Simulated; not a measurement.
# Sc2Fe2O6, PBE: a self-consistent calculation at fixed positions

Program: an electronic-structure code (development build), plane waves with its own PAW datasets. The cell is strained, with displaced atoms. It was generated, and needn't be a real material.

## Input

Lengths are in Å, energies in eV and positions fractional. Keys for the starting density, mixing and convergence are left out.

```yaml
crystal:
  lattice:
    - [2.689945, 4.554422, 0.006368]
    - [-2.653058, 4.533126, -0.003193]
    - [-0.003748, -3.027541, 4.77966]
  atoms:
    - { symbol: Sc, position: [0.203363, 0.212821, 0.623423] }
    - { symbol: Sc, position: [0.721759, 0.7096, 0.134795] }
    - { symbol: Fe, position: [0.997635, 0.01132, 0.012858], spin: 4.0 }
    - { symbol: Fe, position: [0.51002, 0.49721, 0.490437], spin: -4.0 }
    - { symbol: O, position: [0.121114, 0.406119, 0.324775] }
    - { symbol: O, position: [0.804299, 0.138679, 0.311205] }
    - { symbol: O, position: [0.398351, 0.797003, 0.313438] }
    - { symbol: O, position: [0.284273, 0.904343, 0.805572] }
    - { symbol: O, position: [0.878857, 0.630739, 0.829372] }
    - { symbol: O, position: [0.626903, 0.290417, 0.798351] }
kpoints:
  mp_grid: { grid: [4, 4, 4], shift: [0.5, 0.0, 0.5] }
magnetization:
  spin_polarized: true
scf:
  occupations: { method: fermi_dirac, width: 0.0192 }
hamiltonian:
  pseudopotentials: { kind: paw }
  xc: pbe
basis:
  ecutwfc: 420
```

## Result

- Free energy: -16645.5605 eV per cell, -1664.5561 eV per atom (its zero depends on the PAW datasets)
- Energy extrapolated to zero smearing: -16645.5605 eV per cell
- Valence electrons: 90
- k-points at the start of the run: 32
- Spin: collinear
- Total spin moment of the cell: about 0.0 μB

Electrons near each atom are the smooth valence density's integral over a sphere (radii in Å: Sc 1.40, Fe 1.40, O 0.95). The spheres may overlap, only waves up to 11 Å⁻¹ are summed, and the values aren't ionic charges. The spin moments are the program's own, from other spheres that don't overlap.

| Atom | Electrons | Spin moment, μB |
|---|---|---|
| Sc 1 | 9.89 | 0.01 |
| Sc 2 | 9.86 | -0.02 |
| Fe 3 | 15.55 | 3.58 |
| Fe 4 | 15.64 | -3.52 |
| O 5 | 5.70 | -0.04 |
| O 6 | 5.72 | -0.05 |
| O 7 | 5.69 | -0.08 |
| O 8 | 5.65 | 0.07 |
| O 9 | 5.69 | 0.04 |
| O 10 | 5.66 | 0.07 |

Long-wave Fourier components of the smooth valence density, as the integral over the cell of the density times exp(-iG·r), in electrons:

| h k l | d, Å | Re | Im |
|---|---|---|---|
| 0 0 1 | 4.781 | -0.97 | -2.09 |
| 1 0 0 | 4.404 | 1.29 | 1.67 |
| 0 1 0 | 4.368 | -0.20 | -1.39 |
| 1 1 -1 | 4.331 | -0.53 | 1.80 |
| 1 0 -1 | 3.879 | 15.1 | 11.6 |
| 0 1 -1 | 3.870 | 14.6 | 10.1 |
| 1 1 0 | 3.839 | 14.6 | -12.2 |
| 1 0 1 | 2.838 | 24.9 | 9.08 |
| 0 1 1 | 2.822 | 24.9 | 10.3 |
| 1 1 -2 | 2.814 | 21.5 | -8.41 |
| 1 -1 0 | 2.671 | 20.7 | -0.47 |
| 2 1 -1 | 2.644 | 19.4 | -2.02 |
| 1 2 -1 | 2.626 | 21.4 | -1.43 |
| 0 1 -2 | 2.435 | -0.16 | 2.53 |

This state isn't known to be the ground state.
